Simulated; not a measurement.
# Fe2O2Br2, r2SCAN with spin-orbit coupling: a self-consistent calculation at fixed positions

Program: an electronic-structure code (development build), plane waves with its own PAW datasets. The cell is a known structure type with other elements put in, at an estimated volume. It was generated, and needn't be a real material.

## Input

Lengths are in Å, energies in eV and positions fractional. Keys for the starting density, mixing and convergence are left out.

```yaml
crystal:
  lattice:
    - [3.688957, 0.0, 0.0]
    - [0.0, 3.30296, 0.0]
    - [0.0, 0.0, 8.23297]
  atoms:
    - { symbol: Fe, position: [0.25, 0.25, 0.104], spin: 4, spin_axis: [0.0, 0.0, 1.0] }
    - { symbol: Fe, position: [0.75, 0.75, 0.896], spin: -4, spin_axis: [0.0, 0.0, 1.0] }
    - { symbol: O, position: [0.25, 0.75, 0.963] }
    - { symbol: O, position: [0.75, 0.25, 0.037] }
    - { symbol: Br, position: [0.25, 0.75, 0.328] }
    - { symbol: Br, position: [0.75, 0.25, 0.672] }
kpoints:
  mp_grid: { grid: [5, 5, 3], shift: [0.5, 0.0, 0.0] }
magnetization:
  noncollinear: true
  spin_orbit: true
scf:
  occupations: { method: fermi_dirac }
hamiltonian:
  pseudopotentials: { kind: paw_fr }
  xc: r2scan
basis:
  ecutwfc: 500
```

## Result

- Free energy: -15686.8855 eV per cell, -2614.4809 eV per atom (its zero depends on the PAW datasets)
- Energy extrapolated to zero smearing: -15686.8796 eV per cell
- Valence electrons: 58
- k-points at the start of the run: 22
- Spin: spinor wavefunctions
- Total spin moment of the cell: about (0.0, 0.0, 0.0) μB

Electrons near each atom are the smooth valence density's integral over a sphere (radii in Å: Fe 1.40, O 0.95, Br 1.40). The spheres may overlap, only waves up to 11 Å⁻¹ are summed, and the values aren't ionic charges. The spin moments are the program's own, under a smooth weight round each atom that overlaps its neighbours', so an atom can show some of a neighbour's spin and they needn't add up to the total.

| Atom | Electrons | Spin moment (x, y, z), μB |
|---|---|---|
| Fe 1 | 15.90 | 0.00, 0.00, 3.85 |
| Fe 2 | 15.90 | 0.00, 0.00, -3.85 |
| O 3 | 5.83 | 0.00, 0.00, -0.14 |
| O 4 | 5.83 | 0.00, 0.00, 0.14 |
| Br 5 | 6.17 | 0.00, 0.00, 0.22 |
| Br 6 | 6.17 | 0.00, 0.00, -0.22 |

Long-wave Fourier components of the smooth valence density, as its integral over the cell times exp(-iG·r), in electrons:

| h k l | d, Å | Re | Im |
|---|---|---|---|
| 0 0 1 | 8.233 | 29.2 | 0.00 |
| 0 0 2 | 4.117 | 11.0 | 0.00 |
| 1 0 1 | 3.366 | -18.3 | 0.00 |
| 1 0 -1 | 3.366 | 18.3 | 0.00 |
| 0 1 1 | 3.066 | -10.5 | 0.00 |
| 0 1 -1 | 3.066 | 10.5 | 0.00 |
| 1 0 2 | 2.747 | -12.9 | 0.00 |
| 1 0 -2 | 2.747 | 12.9 | 0.00 |
| 0 0 3 | 2.744 | 3.18 | 0.00 |
| 0 1 2 | 2.576 | -26.7 | 0.00 |
| 0 1 -2 | 2.576 | 26.7 | 0.00 |
| 1 1 0 | 2.461 | -8.42 | 0.00 |
| 1 -1 0 | 2.461 | 8.42 | 0.00 |
| 1 1 1 | 2.358 | -9.44 | 0.00 |

This state isn't known to be the ground state.
